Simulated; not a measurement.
# F6RuCu, PBE: a self-consistent calculation at fixed positions

Program: an electronic-structure code (development build), plane waves with its own PAW datasets. The cell is a known structure type with other elements put in, then strained and with its atoms displaced. It was generated, and needn't be a real material.

## Input

Lengths are in Å, energies in eV and positions fractional. Keys for the starting density, mixing and convergence are left out.

```yaml
crystal:
  lattice:
    - [2.915361, 1.431207, 4.095352]
    - [-2.142389, 4.374489, -0.046503]
    - [-2.374684, 1.390003, 4.078425]
  atoms:
    - { symbol: F, position: [0.75255, 0.24471, 0.121492] }
    - { symbol: F, position: [0.261983, 0.760575, 0.864253] }
    - { symbol: F, position: [0.734727, 0.608157, 0.533695] }
    - { symbol: F, position: [0.25315, 0.38591, 0.465618] }
    - { symbol: Ru, position: [0.494928, 0.509668, 0.997562] }
    - { symbol: Cu, position: [9.7e-05, 0.009414, 0.993486] }
    - { symbol: F, position: [0.251481, 0.139019, 0.129519] }
    - { symbol: F, position: [0.74739, 0.866265, 0.892084] }
kpoints:
  mp_grid: { grid: [4, 4, 5], shift: [0.0, 0.5, 0.0] }
magnetization:
  spin_polarized: true
scf:
  occupations: { method: fermi_dirac }
hamiltonian:
  pseudopotentials: { kind: paw }
  xc: pbe
basis:
  ecutwfc: 420
```

## Result

- Free energy: -17349.9734 eV per cell, -2168.7467 eV per atom (its zero depends on the PAW datasets)
- Energy extrapolated to zero smearing: -17349.9300 eV per cell
- Valence electrons: 77
- k-points at the start of the run: 40
- Spin: collinear
- Total spin moment of the cell: about 3.0 μB

Electrons near each atom are the smooth valence density's integral over a sphere (radii in Å: F 0.96, Ru 1.40, Cu 1.40). The spheres may overlap, only waves up to 11 Å⁻¹ are summed, and the values aren't ionic charges. The spin moments are the program's own, from other spheres that don't overlap.

| Atom | Electrons | Spin moment, μB |
|---|---|---|
| F 1 | 6.76 | 0.08 |
| F 2 | 6.78 | 0.10 |
| F 3 | 6.76 | 0.13 |
| F 4 | 6.78 | 0.12 |
| Ru 5 | 16.39 | 1.16 |
| Cu 6 | 19.37 | 0.59 |
| F 7 | 6.78 | 0.11 |
| F 8 | 6.79 | 0.10 |

Long-wave Fourier components of the smooth valence density, as its integral over the cell times exp(-iG·r), in electrons:

| h k l | d, Å | Re | Im |
|---|---|---|---|
| 1 0 0 | 4.469 | 3.03 | -0.37 |
| 0 1 0 | 4.164 | 3.64 | -0.58 |
| 1 0 1 | 4.099 | 2.74 | 0.57 |
| 0 1 1 | 3.999 | 3.19 | 0.16 |
| 0 0 1 | 3.740 | 31.9 | 0.54 |
| 1 -1 0 | 3.574 | 31.0 | 2.57 |
| 1 1 1 | 3.535 | 31.8 | 0.87 |
| 1 1 0 | 2.700 | 18.5 | -1.94 |
| 1 -1 -1 | 2.624 | 16.4 | 2.14 |
| 2 0 1 | 2.602 | 17.1 | 2.75 |
| 1 -1 1 | 2.545 | 10.5 | 1.93 |
| 1 1 2 | 2.455 | 6.05 | 0.79 |
| 0 2 1 | 2.433 | 6.37 | -1.13 |
| 1 0 -1 | 2.334 | 7.20 | 0.50 |

This state isn't known to be the ground state.
